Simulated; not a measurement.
# Nd4Ga4, revPBE: a self-consistent calculation at fixed positions

Program: an electronic-structure code (development build), plane waves with its own PAW datasets. The cell matches entry 2300737 of the Crystallography Open Database, at 1.007 times its volume per atom.

## Input

Lengths are in Å, energies in eV and positions fractional. Keys for the starting density, mixing and convergence are left out.

```yaml
crystal:
  lattice:
    - [2.09776673, 5.97112974, 0.0]
    - [4.19553346, -11.94225948, 0.0]
    - [0.0, 0.0, -4.19573394]
  atoms:
    - { symbol: Nd, position: [0.34572, 0.32714, 0.75], spin: 3.0 }
    - { symbol: Nd, position: [0.34572, 0.82714, 0.75], spin: 3.0 }
    - { symbol: Nd, position: [0.65428, 0.17286, 0.25], spin: 3.0 }
    - { symbol: Nd, position: [0.65428, 0.67286, 0.25], spin: 3.0 }
    - { symbol: Ga, position: [0.05794, 0.47103, 0.75] }
    - { symbol: Ga, position: [0.05794, 0.97103, 0.75] }
    - { symbol: Ga, position: [0.94206, 0.02897, 0.25] }
    - { symbol: Ga, position: [0.94206, 0.52897, 0.25] }
kpoints:
  mp_grid: { grid: [5, 3, 4], shift: [0.0, 0.5, 0.5] }
magnetization:
  spin_polarized: true
scf:
  occupations: { method: fermi_dirac }
hamiltonian:
  pseudopotentials: { kind: paw }
  xc: revpbe
basis:
  ecutwfc: 420
```

## Result

- Free energy: -44505.0963 eV per cell, -5563.1370 eV per atom (its zero depends on the PAW datasets)
- Energy extrapolated to zero smearing: -44504.8078 eV per cell
- Valence electrons: 108
- k-points at the start of the run: 30 (the crystal's symmetry wasn't imposed)
- Spin: collinear
- Total spin moment of the cell: about 16.0 μB

Electrons near each atom are the smooth valence density's integral over a sphere (radii in Å: Nd 1.40, Ga 1.40). The spheres may overlap, only waves up to 11 Å⁻¹ are summed, and the values aren't ionic charges. The spin moments are the program's own, from other spheres that don't overlap.

| Atom | Electrons | Spin moment, μB |
|---|---|---|
| Nd 1 | 11.53 | 3.49 |
| Nd 2 | 11.53 | 3.49 |
| Nd 3 | 11.53 | 3.49 |
| Nd 4 | 11.53 | 3.49 |
| Ga 5 | 12.17 | -0.01 |
| Ga 6 | 12.17 | -0.01 |
| Ga 7 | 12.17 | -0.01 |
| Ga 8 | 12.17 | -0.01 |

Long-wave Fourier components of the smooth valence density, as its integral over the cell times exp(-iG·r), in electrons:

| h k l | d, Å | Re | Im |
|---|---|---|---|
| 1 -2 0 | 5.971 | 18.9 | 0.00 |
| 0 2 0 | 3.958 | 19.1 | 0.00 |
| 1 0 0 | 3.958 | 19.1 | 0.00 |
| 1 -2 1 | 3.433 | -2.40 | 0.00 |
| 1 -2 -1 | 3.433 | 2.40 | 0.00 |
| 2 -4 0 | 2.986 | -15.5 | 0.00 |
| 1 -4 0 | 2.888 | 40.6 | 0.00 |
| 2 -2 0 | 2.888 | 40.6 | 0.00 |
| 0 2 1 | 2.879 | -33.2 | 0.00 |
| 0 2 -1 | 2.879 | 33.2 | 0.00 |
| 1 0 1 | 2.879 | 33.2 | 0.00 |
| 1 0 -1 | 2.879 | -33.2 | 0.00 |
| 2 -4 1 | 2.433 | 44.6 | 0.00 |
| 2 -4 -1 | 2.433 | -44.6 | 0.00 |

This state isn't known to be the ground state. An open f shell has many self-consistent states, and a run often ends in a higher one.
